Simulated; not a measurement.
# IrBaO3, HSE06: a self-consistent calculation at fixed positions

Program: an electronic-structure code (development build), plane waves with its own PAW datasets. The cell is strained, with displaced atoms. It was generated, and needn't be a real material.

## Input

Lengths are in Å, energies in eV and positions fractional. Keys for the starting density, mixing and convergence are left out.

```yaml
crystal:
  lattice:
    - [4.104273, 0.022922, -0.017312]
    - [0.022922, 4.159381, -0.006955]
    - [-0.017312, -0.006955, 4.075202]
  atoms:
    - { symbol: Ir, position: [0.002769, 0.046923, 0.013716], spin: 1.0 }
    - { symbol: Ba, position: [0.510522, 0.505781, 0.518163] }
    - { symbol: O, position: [0.496657, 0.000619, 0.003298] }
    - { symbol: O, position: [0.992041, 0.535746, 0.018589] }
    - { symbol: O, position: [0.99217, 0.995225, 0.497062] }
kpoints:
  mp_grid: { grid: [5, 4, 5], shift: [0, 0, 0] }
magnetization:
  spin_polarized: true
scf:
  occupations: { method: fermi_dirac }
hamiltonian:
  pseudopotentials: { kind: paw }
  xc: hse06
basis:
  ecutwfc: 420
```

## Result

- Free energy: -19592.5003 eV per cell, -3918.5001 eV per atom (its zero depends on the PAW datasets)
- Energy extrapolated to zero smearing: -19592.4870 eV per cell
- Valence electrons: 45
- k-points at the start of the run: 51
- Spin: collinear
- Total spin moment of the cell: about 1.0 μB

Electrons near each atom are the smooth valence density's integral over a sphere (radii in Å: Ir 1.40, Ba 1.40, O 0.95). The spheres may overlap, only waves up to 11 Å⁻¹ are summed, and the values aren't ionic charges. The spin moments are the program's own, from other spheres that don't overlap.

| Atom | Electrons | Spin moment, μB |
|---|---|---|
| Ir 1 | 16.05 | 0.45 |
| Ba 2 | 7.37 | 0.00 |
| O 3 | 5.69 | 0.13 |
| O 4 | 5.69 | 0.11 |
| O 5 | 5.70 | 0.15 |

Long-wave Fourier components of the smooth valence density, as its integral over the cell times exp(-iG·r), in electrons:

| h k l | d, Å | Re | Im |
|---|---|---|---|
| 0 1 0 | 4.159 | 11.7 | -2.08 |
| 1 0 0 | 4.104 | 12.1 | 0.56 |
| 0 0 1 | 4.075 | 12.1 | -1.26 |
| 1 1 0 | 2.938 | 7.90 | -2.25 |
| 0 1 -1 | 2.916 | 8.07 | -1.23 |
| 0 1 1 | 2.906 | 7.74 | -2.85 |
| 1 -1 0 | 2.905 | 8.01 | 1.28 |
| 1 0 -1 | 2.904 | 8.16 | 1.22 |
| 1 0 1 | 2.880 | 8.00 | -2.14 |
| 1 1 -1 | 2.393 | -5.82 | -1.93 |
| 1 1 1 | 2.374 | -5.97 | -1.84 |
| 1 -1 -1 | 2.370 | -5.78 | 0.95 |
| 1 -1 1 | 2.361 | -5.61 | 0.98 |
| 0 2 0 | 2.080 | 15.3 | -4.67 |

This state isn't known to be the ground state.
